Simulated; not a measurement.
# P2Eu2Au2, r2SCAN: a self-consistent calculation at fixed positions

Program: an electronic-structure code (development build), plane waves with its own PAW datasets. The cell is strained, with displaced atoms. It was generated, and needn't be a real material.

## Input

Lengths are in Å, energies in eV and positions fractional. Keys for the starting density, mixing and convergence are left out.

```yaml
crystal:
  lattice:
    - [4.410808, 0.171854, 0.007587]
    - [-2.056574, 3.92987, -0.02009]
    - [0.014527, -0.03603, 7.963727]
  atoms:
    - { symbol: P, position: [0.414427, 0.738814, 0.276265] }
    - { symbol: P, position: [0.743904, 0.344862, 0.713958] }
    - { symbol: Eu, position: [0.993737, 0.087068, 0.003659] }
    - { symbol: Eu, position: [0.008688, 0.001477, 0.474751] }
    - { symbol: Au, position: [0.281482, 0.58343, 0.755478] }
    - { symbol: Au, position: [0.569793, 0.273952, 0.24428] }
kpoints:
  mp_grid: { grid: [5, 5, 3], shift: [0.5, 0.5, 0.5] }
magnetization:
  spin_polarized: false
scf:
  occupations: { method: fermi_dirac }
  lower_state_search: standard
hamiltonian:
  pseudopotentials: { kind: paw }
  xc: r2scan
basis:
  ecutwfc: 500
```

## Result

- Free energy: -45395.1486 eV per cell, -7565.8581 eV per atom (its zero depends on the PAW datasets)
- Energy extrapolated to zero smearing: -45394.9917 eV per cell
- Valence electrons: 82
- k-points at the start of the run: 38
- Spin: not polarised

Electrons near each atom are the smooth valence density's integral over a sphere (radii in Å: P 1.39, Eu 1.40, Au 1.40). The spheres may overlap, only waves up to 11 Å⁻¹ are summed, and the values aren't ionic charges.

| Atom | Electrons |
|---|---|
| P 1 | 4.91 |
| P 2 | 4.77 |
| Eu 3 | 14.73 |
| Eu 4 | 14.75 |
| Au 5 | 18.07 |
| Au 6 | 18.18 |

Long-wave Fourier components of the smooth valence density, as its integral over the cell times exp(-iG·r), in electrons:

| h k l | d, Å | Re | Im |
|---|---|---|---|
| 0 0 1 | 7.963 | -0.29 | -2.80 |
| 0 1 0 | 4.007 | 5.67 | -12.8 |
| 1 0 0 | 3.988 | 5.37 | -6.72 |
| 0 0 2 | 3.982 | -10.6 | 2.84 |
| 1 -1 0 | 3.740 | 9.11 | 6.51 |
| 0 1 -1 | 3.592 | 14.0 | 6.92 |
| 0 1 1 | 3.567 | -17.2 | -18.6 |
| 1 0 -1 | 3.567 | -15.0 | -9.08 |
| 1 0 1 | 3.565 | 15.0 | 9.85 |
| 1 -1 1 | 3.395 | -22.6 | 3.17 |
| 1 -1 -1 | 3.375 | 19.9 | 9.43 |
| 0 1 -2 | 2.837 | 31.1 | -2.03 |
| 1 0 -2 | 2.819 | 28.8 | 2.84 |
| 1 0 2 | 2.817 | 33.2 | 8.00 |

This state isn't known to be the ground state.
